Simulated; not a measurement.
# Ga10Mn3, PBE: a self-consistent calculation at fixed positions

Program: an electronic-structure code (development build), plane waves with its own PAW datasets. The cell is a crystal's, with a point defect. It was generated, and needn't be a real material.

## Input

Lengths are in Å, energies in eV and positions fractional. Keys for the starting density, mixing and convergence are left out.

```yaml
crystal:
  lattice:
    - [8.569647, -0.057588, -0.032185]
    - [-0.057588, 8.728356, -0.029001]
    - [-0.009843, -0.00887, 2.650624]
  atoms:
    - { symbol: Ga, position: [0.477326, 0.991033, 0.076464] }
    - { symbol: Ga, position: [0.982634, 0.499325, 0.920801] }
    - { symbol: Ga, position: [0.196275, 0.041835, 0.987539] }
    - { symbol: Ga, position: [0.928979, 0.197102, 0.939722] }
    - { symbol: Ga, position: [0.768422, 0.932826, 0.013417] }
    - { symbol: Ga, position: [0.077835, 0.771194, 0.973499] }
    - { symbol: Ga, position: [0.699978, 0.412514, 0.078284] }
    - { symbol: Ga, position: [0.406589, 0.259281, 0.989612] }
    - { symbol: Ga, position: [0.2696, 0.583917, 0.040564] }
    - { symbol: Ga, position: [0.56248, 0.696532, 0.019256] }
    - { symbol: Mn, position: [0.647305, 0.183317, 0.386732] }
    - { symbol: Mn, position: [0.845267, 0.666525, 0.439443] }
    - { symbol: Mn, position: [0.340839, 0.814845, 0.521502] }
kpoints:
  mp_grid: { grid: [2, 2, 7], shift: [0.5, 0.5, 0.0] }
magnetization:
  spin_polarized: false
scf:
  occupations: { method: fermi_dirac }
  lower_state_search: "off"
hamiltonian:
  pseudopotentials: { kind: paw }
  xc: pbe
basis:
  ecutwfc: 420
```

## Result

- Free energy: -49524.1668 eV per cell, -3809.5513 eV per atom (its zero depends on the PAW datasets)
- Energy extrapolated to zero smearing: -49523.9542 eV per cell
- Valence electrons: 175
- k-points at the start of the run: 14
- Spin: not polarised

Electrons near each atom are the smooth valence density's integral over a sphere (radii in Å: Ga 1.40, Mn 1.40). The spheres may overlap, only waves up to 11 Å⁻¹ are summed, and the values aren't ionic charges.

| Atom | Electrons |
|---|---|
| Ga 1 | 12.80 |
| Ga 2 | 12.55 |
| Ga 3 | 12.27 |
| Ga 4 | 12.11 |
| Ga 5 | 12.20 |
| Ga 6 | 12.49 |
| Ga 7 | 12.35 |
| Ga 8 | 12.22 |
| Ga 9 | 12.35 |
| Ga 10 | 12.27 |
| Mn 11 | 14.95 |
| Mn 12 | 14.86 |
| Mn 13 | 15.13 |

Long-wave Fourier components of the smooth valence density, as its integral over the cell times exp(-iG·r), in electrons:

| h k l | d, Å | Re | Im |
|---|---|---|---|
| 0 1 0 | 8.728 | 7.14 | 14.6 |
| 1 0 0 | 8.569 | -7.66 | 8.26 |
| 1 -1 0 | 6.156 | -29.5 | -15.5 |
| 1 1 0 | 6.074 | -0.70 | -1.21 |
| 0 2 0 | 4.364 | -13.1 | -16.0 |
| 2 0 0 | 4.284 | -5.78 | 10.1 |
| 1 -2 0 | 3.910 | 7.34 | 4.06 |
| 1 2 0 | 3.868 | 7.75 | -10.4 |
| 2 -1 0 | 3.866 | 2.86 | 1.96 |
| 2 1 0 | 3.826 | -7.26 | -7.93 |
| 2 -2 0 | 3.078 | -10.7 | -2.18 |
| 2 2 0 | 3.037 | -15.9 | -11.0 |
| 0 3 0 | 2.909 | -1.27 | 3.97 |
| 3 0 0 | 2.856 | 11.0 | 2.39 |

This state isn't known to be the ground state.
